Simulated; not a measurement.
# Zn2AgAu, a composed functional: a self-consistent calculation at fixed positions

Program: an electronic-structure code (development build), plane waves with its own PAW datasets. The cell matches entry 2310025 of the Crystallography Open Database, at 1.009 times its volume per atom.

## Input

Lengths are in Å, energies in eV and positions fractional. Keys for the starting density, mixing and convergence are left out.

```yaml
crystal:
  lattice:
    - [0.0, 3.157296, 3.157296]
    - [3.157296, 0.0, 3.157296]
    - [3.157296, 3.157296, 0.0]
  atoms:
    - { symbol: Zn, position: [0.25, 0.25, 0.25] }
    - { symbol: Zn, position: [0.75, 0.75, 0.75] }
    - { symbol: Ag, position: [0.0, 0.0, 0.0] }
    - { symbol: Au, position: [0.5, 0.5, 0.5] }
kpoints:
  mp_grid: { grid: [5, 5, 5], shift: [0.0, 0.0, 0.0] }
magnetization:
  spin_polarized: false
scf:
  occupations: { method: tetrahedron }
  lower_state_search: "off"
hamiltonian:
  pseudopotentials: { kind: paw }
  xc: { exchange: r2scan, correlation: pbesol }
basis:
  ecutwfc: 500
```

## Result

- Free energy: -27451.8463 eV per cell, -6862.9616 eV per atom (its zero depends on the PAW datasets)
- Valence electrons: 62
- k-points at the start of the run: 10
- Spin: not polarised

Electrons near each atom are the smooth valence density's integral over a sphere (radii in Å: Zn 1.40, Ag 1.40, Au 1.40). The spheres may overlap, only waves up to 11 Å⁻¹ are summed, and the values aren't ionic charges.

| Atom | Electrons |
|---|---|
| Zn 1 | 11.36 |
| Zn 2 | 11.36 |
| Ag 3 | 18.19 |
| Au 4 | 17.95 |

Long-wave Fourier components of the smooth valence density, as its integral over the cell times exp(-iG·r), in electrons:

| h k l | d, Å | Re | Im |
|---|---|---|---|
| 0 1 0 | 3.646 | 0.67 | 0.00 |
| 1 0 0 | 3.646 | 0.67 | 0.00 |
| 0 0 1 | 3.646 | 0.67 | 0.00 |
| 1 1 1 | 3.646 | 0.67 | 0.00 |
| 0 1 1 | 3.157 | 8.03 | 0.00 |
| 1 0 1 | 3.157 | 8.03 | 0.00 |
| 1 1 0 | 3.157 | 8.03 | 0.00 |
| 1 -1 0 | 2.232 | 31.9 | 0.00 |
| 0 1 -1 | 2.232 | 31.9 | 0.00 |
| 1 0 -1 | 2.232 | 31.9 | 0.00 |
| 1 2 1 | 2.232 | 31.9 | 0.00 |
| 2 1 1 | 2.232 | 31.9 | 0.00 |
| 1 1 2 | 2.232 | 31.9 | 0.00 |
| 0 2 1 | 1.904 | 1.35 | 0.00 |

This state isn't known to be the ground state.
